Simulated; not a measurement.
# Cu3O7ClHf2, a composed functional: a self-consistent calculation at fixed positions

Program: an electronic-structure code (development build), plane waves with its own PAW datasets. The cell is a crystal's, with a point defect. It was generated, and needn't be a real material.

## Input

Lengths are in Å, energies in eV and positions fractional. Keys for the starting density, mixing and convergence are left out.

```yaml
crystal:
  lattice:
    - [3.70823, 0.02044, -0.045317]
    - [0.020737, 3.703705, -0.041661]
    - [-0.138117, -0.125154, 11.120763]
  atoms:
    - { symbol: Cu, position: [0.00544, 0.990468, 0.998989] }
    - { symbol: O, position: [0.997083, 0.503138, 0.997878] }
    - { symbol: Cl, position: [0.492484, 0.495812, 0.497179] }
    - { symbol: O, position: [0.503282, 0.004133, 0.362463] }
    - { symbol: O, position: [0.501353, 0.996026, 0.638813] }
    - { symbol: O, position: [0.002539, 0.496559, 0.359153] }
    - { symbol: O, position: [0.989633, 0.498041, 0.639093] }
    - { symbol: Hf, position: [0.989355, 0.987076, 0.350978] }
    - { symbol: Cu, position: [0.984169, 0.004254, 0.648308] }
    - { symbol: O, position: [0.988266, 0.002959, 0.167078] }
    - { symbol: O, position: [0.008715, 0.999978, 0.835412] }
    - { symbol: Cu, position: [0.515588, 0.513951, 0.184465] }
    - { symbol: Hf, position: [0.50755, 0.502178, 0.81929] }
kpoints:
  mp_grid: { grid: [5, 5, 2], shift: [0.5, 0.5, 0.5] }
magnetization:
  spin_polarized: false
scf:
  occupations: { method: fermi_dirac, width: 0.0415 }
  lower_state_search: "off"
hamiltonian:
  pseudopotentials: { kind: paw }
  xc: { exchange: rpbe, correlation: pbe }
basis:
  ecutwfc: 420
```

## Result

- Free energy: -56416.0787 eV per cell, -4339.6984 eV per atom (its zero depends on the PAW datasets)
- Energy extrapolated to zero smearing: -56416.0608 eV per cell
- Valence electrons: 158
- k-points at the start of the run: 25
- Spin: not polarised

Electrons near each atom are the smooth valence density's integral over a sphere (radii in Å: Cu 1.40, O 0.95, Cl 1.28, Hf 1.40). The spheres may overlap, only waves up to 11 Å⁻¹ are summed, and the values aren't ionic charges.

| Atom | Electrons |
|---|---|
| Cu 1 | 19.79 |
| O 2 | 5.62 |
| Cl 3 | 6.14 |
| O 4 | 5.95 |
| O 5 | 5.61 |
| O 6 | 5.96 |
| O 7 | 5.61 |
| Hf 8 | 25.70 |
| Cu 9 | 19.92 |
| O 10 | 5.65 |
| O 11 | 5.64 |
| Cu 12 | 17.91 |
| Hf 13 | 23.37 |

Long-wave Fourier components of the smooth valence density, as its integral over the cell times exp(-iG·r), in electrons:

| h k l | d, Å | Re | Im |
|---|---|---|---|
| 0 0 1 | 11.116 | 0.61 | 0.29 |
| 0 0 2 | 5.558 | -18.8 | 10.0 |
| 1 0 0 | 3.707 | 26.3 | 5.18 |
| 0 0 3 | 3.705 | 23.4 | -0.50 |
| 0 1 0 | 3.703 | 16.2 | 3.47 |
| 1 0 -1 | 3.543 | -5.69 | 4.83 |
| 0 1 -1 | 3.537 | -17.3 | 7.08 |
| 1 0 1 | 3.491 | -4.32 | -6.95 |
| 0 1 1 | 3.490 | -12.7 | -4.63 |
| 1 0 -2 | 3.119 | 21.2 | -3.60 |
| 0 1 -2 | 3.114 | 14.8 | -0.69 |
| 0 1 2 | 3.050 | 13.0 | -0.14 |
| 1 0 2 | 3.050 | 24.0 | -2.39 |
| 0 0 4 | 2.779 | -28.2 | -2.94 |

This state isn't known to be the ground state.
